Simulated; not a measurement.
# Sr2F4, a composed functional: a self-consistent calculation at fixed positions

Program: an electronic-structure code (development build), plane waves with its own PAW datasets. The cell is strained, with displaced atoms. It was generated, and needn't be a real material.

## Input

Lengths are in Å, energies in eV and positions fractional. Keys for the starting density, mixing and convergence are left out.

```yaml
crystal:
  lattice:
    - [-2.955196, -0.019524, 2.822278]
    - [2.887705, -0.007714, 2.754787]
    - [0.01181, 5.659662, -0.027238]
  atoms:
    - { symbol: Sr, position: [0.985221, 0.003325, 0.021254] }
    - { symbol: Sr, position: [0.505868, 0.468262, 0.508251] }
    - { symbol: F, position: [0.998477, 0.464708, 0.280726] }
    - { symbol: F, position: [0.491121, 0.968868, 0.741377] }
    - { symbol: F, position: [0.025071, 0.484445, 0.743464] }
    - { symbol: F, position: [0.500763, 0.028153, 0.230483] }
kpoints:
  mp_grid: { grid: [5, 5, 3], shift: [0.5, 0.0, 0.5] }
magnetization:
  spin_polarized: false
scf:
  occupations: { method: fermi_dirac }
  lower_state_search: "off"
hamiltonian:
  pseudopotentials: { kind: paw }
  xc: { exchange: { rpbe: 0.29, pbe: 0.71 }, correlation: lyp }
basis:
  ecutwfc: 420
```

## Result

- Free energy: -10343.1687 eV per cell, -1723.8614 eV per atom (its zero depends on the PAW datasets)
- Energy extrapolated to zero smearing: -10343.1687 eV per cell
- Valence electrons: 48
- k-points at the start of the run: 38
- Spin: not polarised

Electrons near each atom are the smooth valence density's integral over a sphere (radii in Å: Sr 1.40, F 0.96). The spheres may overlap, only waves up to 11 Å⁻¹ are summed, and the values aren't ionic charges.

| Atom | Electrons |
|---|---|
| Sr 1 | 8.12 |
| Sr 2 | 8.16 |
| F 3 | 6.76 |
| F 4 | 6.74 |
| F 5 | 6.74 |
| F 6 | 6.76 |

Long-wave Fourier components of the smooth valence density, as the integral over the cell of the density times exp(-iG·r), in electrons:

| h k l | d, Å | Re | Im |
|---|---|---|---|
| 0 0 1 | 5.659 | -1.18 | -0.42 |
| 1 0 0 | 4.082 | -0.10 | -0.45 |
| 0 1 0 | 3.987 | 0.08 | -3.22 |
| 1 0 -1 | 3.326 | 7.34 | 1.28 |
| 1 0 1 | 3.295 | 10.0 | -0.62 |
| 0 1 -1 | 3.266 | 14.7 | 2.14 |
| 0 1 1 | 3.253 | 9.10 | -0.14 |
| 1 -1 0 | 2.921 | -12.6 | 1.82 |
| 0 0 2 | 2.830 | -12.4 | -1.91 |
| 1 1 0 | 2.788 | -12.5 | -0.26 |
| 1 -1 -1 | 2.600 | 2.57 | 1.35 |
| 1 -1 1 | 2.591 | -0.85 | 0.54 |
| 1 1 -1 | 2.510 | 0.07 | 0.53 |
| 1 1 1 | 2.491 | 1.49 | -0.39 |

This state isn't known to be the ground state.
